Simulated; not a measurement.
# As2S4Li2, PBEsol: a self-consistent calculation at fixed positions

Program: an electronic-structure code (development build), plane waves with its own PAW datasets. The cell is a known structure type with other elements put in, at an estimated volume. It was generated, and needn't be a real material.

## Input

Lengths are in Å, energies in eV and positions fractional. Keys for the starting density, mixing and convergence are left out.

```yaml
crystal:
  lattice:
    - [0.0, 5.280393, 0.0]
    - [5.8537, -2.640196, 0.0]
    - [2.077398, 0.0, -4.866396]
  atoms:
    - { symbol: As, position: [0.56712, 0.56902, 0.66451] }
    - { symbol: As, position: [0.0019, 0.56902, 0.16451] }
    - { symbol: S, position: [0.52784, 0.4883, 0.26396] }
    - { symbol: S, position: [0.96046, 0.4883, 0.76396] }
    - { symbol: S, position: [0.75356, 0.97984, 0.50724] }
    - { symbol: S, position: [0.22628, 0.97984, 0.00724] }
    - { symbol: Li, position: [0.741, 0.0, 0.999] }
    - { symbol: Li, position: [0.259, 0.0, 0.499] }
kpoints:
  mp_grid: { grid: [4, 4, 4], shift: [0.0, 0.5, 0.0] }
magnetization:
  spin_polarized: false
scf:
  occupations: { method: fermi_dirac }
  lower_state_search: "off"
hamiltonian:
  pseudopotentials: { kind: paw }
  xc: pbesol
basis:
  ecutwfc: 420
```

## Result

- Free energy: -13576.7482 eV per cell, -1697.0935 eV per atom (its zero depends on the PAW datasets)
- Energy extrapolated to zero smearing: -13576.7475 eV per cell
- Valence electrons: 60
- k-points at the start of the run: 22
- Spin: not polarised

Electrons near each atom are the smooth valence density's integral over a sphere (radii in Å: As 1.40, S 1.32, Li 1.40). The spheres may overlap, only waves up to 11 Å⁻¹ are summed, and the values aren't ionic charges.

| Atom | Electrons |
|---|---|
| As 1 | 14.07 |
| As 2 | 14.07 |
| S 3 | 5.32 |
| S 4 | 5.32 |
| S 5 | 5.34 |
| S 6 | 5.34 |
| Li 7 | 2.64 |
| Li 8 | 2.64 |

Long-wave Fourier components of the smooth valence density, as the integral over the cell of the density times exp(-iG·r), in electrons:

| h k l | d, Å | Re | Im |
|---|---|---|---|
| 0 1 0 | 5.384 | -18.3 | 11.3 |
| 1 -1 0 | 4.741 | 1.50 | -6.73 |
| 1 0 0 | 4.741 | 1.50 | 6.73 |
| 1 0 1 | 3.734 | 7.36 | -17.0 |
| 1 -1 -1 | 3.734 | -7.36 | -17.0 |
| 1 0 -1 | 3.136 | 15.0 | 7.39 |
| 1 -1 1 | 3.136 | -15.0 | 7.39 |
| 1 1 1 | 3.005 | 3.08 | 12.8 |
| 1 -2 -1 | 3.005 | -3.08 | 12.8 |
| 1 1 0 | 2.968 | -2.05 | -4.17 |
| 1 -2 0 | 2.968 | -2.05 | 4.17 |
| 0 2 0 | 2.692 | 23.8 | -12.2 |
| 2 -1 0 | 2.640 | -27.7 | 0.00 |
| 0 1 2 | 2.640 | 26.2 | 10.6 |

This state isn't known to be the ground state.
